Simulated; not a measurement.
# CoAl, ωPBEh: a self-consistent calculation at fixed positions

Program: an electronic-structure code (development build), plane waves with its own PAW datasets. The cell is a known structure type with other elements put in, then strained and with its atoms displaced. It was generated, and needn't be a real material.

## Input

Lengths are in Å, energies in eV and positions fractional. Keys for the starting density, mixing and convergence are left out.

```yaml
crystal:
  lattice:
    - [2.890121, -0.006709, -0.000145]
    - [-0.006709, 2.886505, 0.001002]
    - [-0.000145, 0.001002, 2.892937]
  atoms:
    - { symbol: Co, position: [0.50675, 0.521162, 0.497269], spin: 3.0 }
    - { symbol: Al, position: [0.00143, 0.000227, 0.003258] }
kpoints:
  mp_grid: { grid: [6, 6, 6], shift: [0, 0, 0] }
magnetization:
  spin_polarized: true
scf:
  occupations: { method: fermi_dirac }
hamiltonian:
  pseudopotentials: { kind: paw }
  xc: wpbeh
basis:
  ecutwfc: 420
```

## Result

- Free energy: -5664.0126 eV per cell, -2832.0063 eV per atom (its zero depends on the PAW datasets)
- Energy extrapolated to zero smearing: -5664.0064 eV per cell
- Valence electrons: 20
- k-points at the start of the run: 112
- Spin: collinear
- Total spin moment of the cell: about 0.5 μB

Electrons near each atom are the smooth valence density's integral over a sphere (radii in Å: Co 1.39, Al 1.40). The spheres may overlap, only waves up to 11 Å⁻¹ are summed, and the values aren't ionic charges. The spin moments are the program's own, from other spheres that don't overlap.

| Atom | Electrons | Spin moment, μB |
|---|---|---|
| Co 1 | 16.93 | 0.84 |
| Al 2 | 2.50 | -0.08 |

Long-wave Fourier components of the smooth valence density, as its integral over the cell times exp(-iG·r), in electrons:

| h k l | d, Å | Re | Im |
|---|---|---|---|
| 0 0 1 | 2.893 | -12.0 | -0.23 |
| 1 0 0 | 2.890 | -12.0 | 0.53 |
| 0 1 0 | 2.886 | -11.9 | 1.66 |
| 1 -1 0 | 2.047 | 9.59 | 0.88 |
| 1 0 -1 | 2.045 | 9.60 | -0.58 |
| 1 0 1 | 2.045 | 9.62 | -0.24 |
| 0 1 1 | 2.044 | 9.55 | -1.12 |
| 0 1 -1 | 2.043 | 9.50 | -1.46 |
| 1 1 0 | 2.038 | 9.44 | -1.69 |
| 1 -1 -1 | 1.671 | -8.20 | -0.59 |
| 1 -1 1 | 1.671 | -8.17 | -0.86 |
| 1 1 1 | 1.666 | -8.10 | 1.27 |
| 1 1 -1 | 1.665 | -8.04 | 1.54 |
| 0 0 2 | 1.446 | 6.64 | 0.24 |

This state isn't known to be the ground state.
